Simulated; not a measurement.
# Hg2Na, PBE: a self-consistent calculation at fixed positions

Program: an electronic-structure code (development build), plane waves with its own PAW datasets. The cell matches entry 2310236 of the Crystallography Open Database, at 1.042 times its volume per atom.

## Input

Lengths are in Å, energies in eV and positions fractional. Keys for the starting density, mixing and convergence are left out.

```yaml
crystal:
  lattice:
    - [2.548929, 4.414872, 0.0]
    - [-2.548929, 4.414872, 0.0]
    - [0.0, 0.0, 3.274631]
  atoms:
    - { symbol: Hg, position: [0.3333, 0.3334, 0.5] }
    - { symbol: Hg, position: [0.6666, 0.6667, 0.5] }
    - { symbol: Na, position: [0.0, 0.0, 0.0] }
kpoints:
  mp_grid: { grid: [4, 4, 6], shift: [0.0, 0.0, 0.0] }
magnetization:
  spin_polarized: false
scf:
  occupations: { method: fermi_dirac }
  lower_state_search: "off"
hamiltonian:
  pseudopotentials: { kind: paw }
  xc: pbe
basis:
  ecutwfc: 420
```

## Result

- Free energy: -29114.0686 eV per cell, -9704.6895 eV per atom (its zero depends on the PAW datasets)
- Energy extrapolated to zero smearing: -29114.0510 eV per cell
- Valence electrons: 49
- k-points at the start of the run: 28
- Spin: not polarised

Electrons near each atom are the smooth valence density's integral over a sphere (radii in Å: Hg 1.40, Na 1.40). The spheres may overlap, only waves up to 11 Å⁻¹ are summed, and the values aren't ionic charges.

| Atom | Electrons |
|---|---|
| Hg 1 | 18.57 |
| Hg 2 | 18.57 |
| Na 3 | 8.24 |

Long-wave Fourier components of the smooth valence density, as its integral over the cell times exp(-iG·r), in electrons:

| h k l | d, Å | Re | Im |
|---|---|---|---|
| 0 1 0 | 4.415 | -8.35 | 0.01 |
| 1 0 0 | 4.415 | -8.35 | -0.01 |
| 1 1 0 | 4.415 | -8.34 | 0.00 |
| 0 0 1 | 3.275 | -19.9 | 0.00 |
| 0 1 1 | 2.630 | 17.3 | 0.00 |
| 0 1 -1 | 2.630 | 17.3 | 0.00 |
| 1 0 1 | 2.630 | 17.3 | 0.00 |
| 1 0 -1 | 2.630 | 17.3 | 0.00 |
| 1 1 1 | 2.630 | 17.3 | 0.00 |
| 1 1 -1 | 2.630 | 17.3 | 0.00 |
| 1 -1 0 | 2.549 | 27.5 | 0.01 |
| 1 2 0 | 2.549 | 27.5 | -0.01 |
| 2 1 0 | 2.549 | 27.5 | 0.01 |
| 0 2 0 | 2.207 | -3.26 | 0.01 |

This state isn't known to be the ground state.
